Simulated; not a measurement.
# O3PbTi, r2SCAN: a self-consistent calculation at fixed positions

Program: an electronic-structure code (development build), plane waves with its own PAW datasets. The cell is strained, with displaced atoms. It was generated, and needn't be a real material.

## Input

Lengths are in Å, energies in eV and positions fractional. Keys for the starting density, mixing and convergence are left out.

```yaml
crystal:
  lattice:
    - [3.89629248, 0.01386191, 0.01542635]
    - [0.01386191, 3.91680966, -0.01816663]
    - [0.01633876, -0.01924111, 4.15158155]
  atoms:
    - { symbol: O, position: [0.49129596, 0.98773339, 0.60321263] }
    - { symbol: O, position: [0.99423194, 0.49523297, 0.61768504] }
    - { symbol: O, position: [0.4870996, 0.49286414, 0.13051049] }
    - { symbol: Pb, position: [0.99828214, 0.00257322, 0.00810217] }
    - { symbol: Ti, position: [0.51561738, 0.50597299, 0.5232821] }
kpoints:
  mp_grid: { grid: [5, 5, 4], shift: [0.0, 0.5, 0.5] }
magnetization:
  spin_polarized: false
scf:
  occupations: { method: fermi_dirac }
  lower_state_search: "off"
hamiltonian:
  pseudopotentials: { kind: paw }
  xc: r2scan
basis:
  ecutwfc: 500
```

## Result

- Free energy: -16135.5808 eV per cell, -3227.1162 eV per atom (its zero depends on the PAW datasets)
- Energy extrapolated to zero smearing: -16135.5808 eV per cell
- Valence electrons: 44
- k-points at the start of the run: 50
- Spin: not polarised

Electrons near each atom are the smooth valence density's integral over a sphere (radii in Å: O 0.95, Pb 1.40, Ti 1.40). The spheres may overlap, only waves up to 11 Å⁻¹ are summed, and the values aren't ionic charges.

| Atom | Electrons |
|---|---|
| O 1 | 5.74 |
| O 2 | 5.75 |
| O 3 | 5.83 |
| Pb 4 | 11.80 |
| Ti 5 | 12.51 |

Long-wave Fourier components of the smooth valence density, as the integral over the cell of the density times exp(-iG·r), in electrons:

| h k l | d, Å | Re | Im |
|---|---|---|---|
| 0 0 1 | 4.151 | -3.60 | 3.62 |
| 0 1 0 | 3.917 | -4.35 | 0.20 |
| 1 0 0 | 3.896 | -4.28 | 0.44 |
| 0 1 -1 | 2.862 | 11.0 | -2.19 |
| 1 0 1 | 2.852 | 10.8 | 1.37 |
| 0 1 1 | 2.836 | 10.3 | 0.83 |
| 1 0 -1 | 2.830 | 11.4 | -2.87 |
| 1 1 0 | 2.772 | 9.22 | -1.28 |
| 1 -1 0 | 2.752 | 9.19 | 0.00 |
| 1 -1 1 | 2.307 | 8.01 | -6.31 |
| 1 1 -1 | 2.306 | 6.95 | 8.42 |
| 1 1 1 | 2.304 | 8.79 | -5.18 |
| 1 -1 -1 | 2.281 | 7.64 | 7.28 |
| 0 0 2 | 2.076 | 10.2 | -11.5 |

This state isn't known to be the ground state.
